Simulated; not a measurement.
# Ir2Fe4O8, PBE: a self-consistent calculation at fixed positions

Program: an electronic-structure code (development build), plane waves with its own PAW datasets. The cell is a known structure type with other elements put in, then strained and with its atoms displaced. It was generated, and needn't be a real material.

## Input

Lengths are in Å, energies in eV and positions fractional. Keys for the starting density, mixing and convergence are left out.

```yaml
crystal:
  lattice:
    - [0.030382, 4.12818, 4.115159]
    - [4.195463, -0.051756, 4.197297]
    - [4.12375, 4.138604, 0.019958]
  atoms:
    - { symbol: Ir, position: [0.000134, 0.001778, 0.999866] }
    - { symbol: Ir, position: [0.257847, 0.252373, 0.244085] }
    - { symbol: Fe, position: [0.627922, 0.624242, 0.619763] }
    - { symbol: Fe, position: [0.120117, 0.623788, 0.631145] }
    - { symbol: Fe, position: [0.61924, 0.623543, 0.128215] }
    - { symbol: Fe, position: [0.625416, 0.119656, 0.633542] }
    - { symbol: O, position: [0.376489, 0.379727, 0.370802] }
    - { symbol: O, position: [0.374647, 0.879281, 0.87401] }
    - { symbol: O, position: [0.382958, 0.371005, 0.876079] }
    - { symbol: O, position: [0.86814, 0.372862, 0.881223] }
    - { symbol: O, position: [0.878193, 0.371994, 0.374194] }
    - { symbol: O, position: [0.871098, 0.877555, 0.877811] }
    - { symbol: O, position: [0.381236, 0.868497, 0.379309] }
    - { symbol: O, position: [0.871244, 0.874343, 0.382436] }
kpoints:
  mp_grid: { grid: [4, 4, 4], shift: [0.0, 0.0, 0.0] }
magnetization:
  spin_polarized: false
scf:
  occupations: { method: fermi_dirac }
  lower_state_search: "off"
hamiltonian:
  pseudopotentials: { kind: paw }
  xc: pbe
basis:
  ecutwfc: 420
```

## Result

- Free energy: -46315.5611 eV per cell, -3308.2544 eV per atom (its zero depends on the PAW datasets)
- Energy extrapolated to zero smearing: -46315.2350 eV per cell
- Valence electrons: 146
- k-points at the start of the run: 36
- Spin: not polarised

Electrons near each atom are the smooth valence density's integral over a sphere (radii in Å: Ir 1.40, Fe 1.40, O 0.95). The spheres may overlap, only waves up to 11 Å⁻¹ are summed, and the values aren't ionic charges.

| Atom | Electrons |
|---|---|
| Ir 1 | 17.42 |
| Ir 2 | 17.43 |
| Fe 3 | 15.97 |
| Fe 4 | 15.87 |
| Fe 5 | 15.97 |
| Fe 6 | 15.97 |
| O 7 | 5.80 |
| O 8 | 5.81 |
| O 9 | 5.84 |
| O 10 | 5.78 |
| O 11 | 5.78 |
| O 12 | 5.79 |
| O 13 | 5.74 |
| O 14 | 5.77 |

Long-wave Fourier components of the smooth valence density, as its integral over the cell times exp(-iG·r), in electrons:

| h k l | d, Å | Re | Im |
|---|---|---|---|
| 0 1 0 | 4.871 | -6.07 | 5.97 |
| 1 1 1 | 4.791 | -5.78 | -5.96 |
| 0 0 1 | 4.760 | -5.16 | 6.40 |
| 1 0 0 | 4.744 | -7.22 | 6.89 |
| 1 0 1 | 4.159 | -0.90 | 0.18 |
| 1 1 0 | 4.145 | -0.16 | 0.65 |
| 0 1 1 | 4.143 | 0.49 | -0.40 |
| 1 2 1 | 2.967 | 19.3 | -0.65 |
| 0 1 -1 | 2.958 | 19.3 | -2.97 |
| 1 -1 0 | 2.950 | 19.2 | 0.25 |
| 1 1 2 | 2.921 | 19.1 | -1.77 |
| 2 1 1 | 2.914 | 19.0 | -0.98 |
| 1 0 -1 | 2.895 | 18.9 | -1.91 |
| 1 2 0 | 2.530 | 22.3 | 22.4 |

This state isn't known to be the ground state.
